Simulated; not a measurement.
# Fe4Ba2FP3, a composed functional: a self-consistent calculation at fixed positions

Program: an electronic-structure code (development build), plane waves with its own PAW datasets. The cell is a crystal's, with a point defect. It was generated, and needn't be a real material.

## Input

Lengths are in Å, energies in eV and positions fractional. Keys for the starting density, mixing and convergence are left out.

```yaml
crystal:
  lattice:
    - [-2.049287, 1.881232, 6.021855]
    - [3.804539, -0.008062, -0.08826]
    - [-0.016123, 7.652331, -0.044297]
  atoms:
    - { symbol: Fe, position: [0.501112, 0.254559, 0.620364] }
    - { symbol: Fe, position: [0.501591, 0.249812, 0.131561] }
    - { symbol: Fe, position: [0.49512, 0.744071, 0.873853] }
    - { symbol: Fe, position: [0.49908, 0.737423, 0.372939] }
    - { symbol: Ba, position: [0.014065, 0.005961, 0.000375] }
    - { symbol: Ba, position: [0.995448, 0.004199, 0.500491] }
    - { symbol: F, position: [0.693445, 0.363712, 0.333366] }
    - { symbol: P, position: [0.689081, 0.335624, 0.826702] }
    - { symbol: P, position: [0.303618, 0.65372, 0.173819] }
    - { symbol: P, position: [0.312138, 0.662043, 0.666423] }
kpoints:
  mp_grid: { grid: [3, 5, 3], shift: [0.5, 0.5, 0.0] }
magnetization:
  spin_polarized: false
scf:
  occupations: { method: fermi_dirac }
  lower_state_search: "off"
hamiltonian:
  pseudopotentials: { kind: paw }
  xc:
    exchange: { pbe: { weight: 1.0, kappa: 0.715, mu: 0.1991 } }
    correlation: pbesol
total_charge: -1
basis:
  ecutwfc: 420
```

## Result

- Free energy: -32843.9601 eV per cell, -3284.3960 eV per atom (its zero depends on the PAW datasets)
- Energy extrapolated to zero smearing: -32843.7988 eV per cell
- Valence electrons: 107
- k-points at the start of the run: 23
- Spin: not polarised

Electrons near each atom are the smooth valence density's integral over a sphere (radii in Å: Fe 1.40, Ba 1.40, F 0.96, P 1.39). The spheres may overlap, only waves up to 11 Å⁻¹ are summed, and the values aren't ionic charges.

| Atom | Electrons |
|---|---|
| Fe 1 | 16.24 |
| Fe 2 | 16.12 |
| Fe 3 | 16.39 |
| Fe 4 | 16.01 |
| Ba 5 | 7.49 |
| Ba 6 | 7.48 |
| F 7 | 6.67 |
| P 8 | 5.10 |
| P 9 | 5.14 |
| P 10 | 5.19 |

Long-wave Fourier components of the smooth valence density, as its integral over the cell times exp(-iG·r), in electrons:

| h k l | d, Å | Re | Im |
|---|---|---|---|
| 0 0 1 | 7.314 | -2.20 | -2.84 |
| 1 0 0 | 5.984 | -50.3 | 1.55 |
| 1 0 1 | 5.490 | 3.44 | -0.97 |
| 1 0 -1 | 4.080 | -1.31 | -3.69 |
| 1 -1 0 | 3.673 | 3.07 | -2.99 |
| 0 0 2 | 3.657 | 1.34 | 2.82 |
| 1 0 2 | 3.632 | 2.55 | -2.89 |
| 0 1 0 | 3.575 | -0.58 | -2.69 |
| 1 -1 1 | 3.394 | -3.29 | 2.68 |
| 0 1 1 | 3.342 | -0.62 | 4.20 |
| 1 -1 -1 | 3.181 | 3.25 | 0.86 |
| 2 0 1 | 3.108 | -1.59 | 2.34 |
| 0 1 -1 | 3.095 | 4.61 | -0.67 |
| 2 0 0 | 2.992 | 44.3 | -2.12 |

This state isn't known to be the ground state.
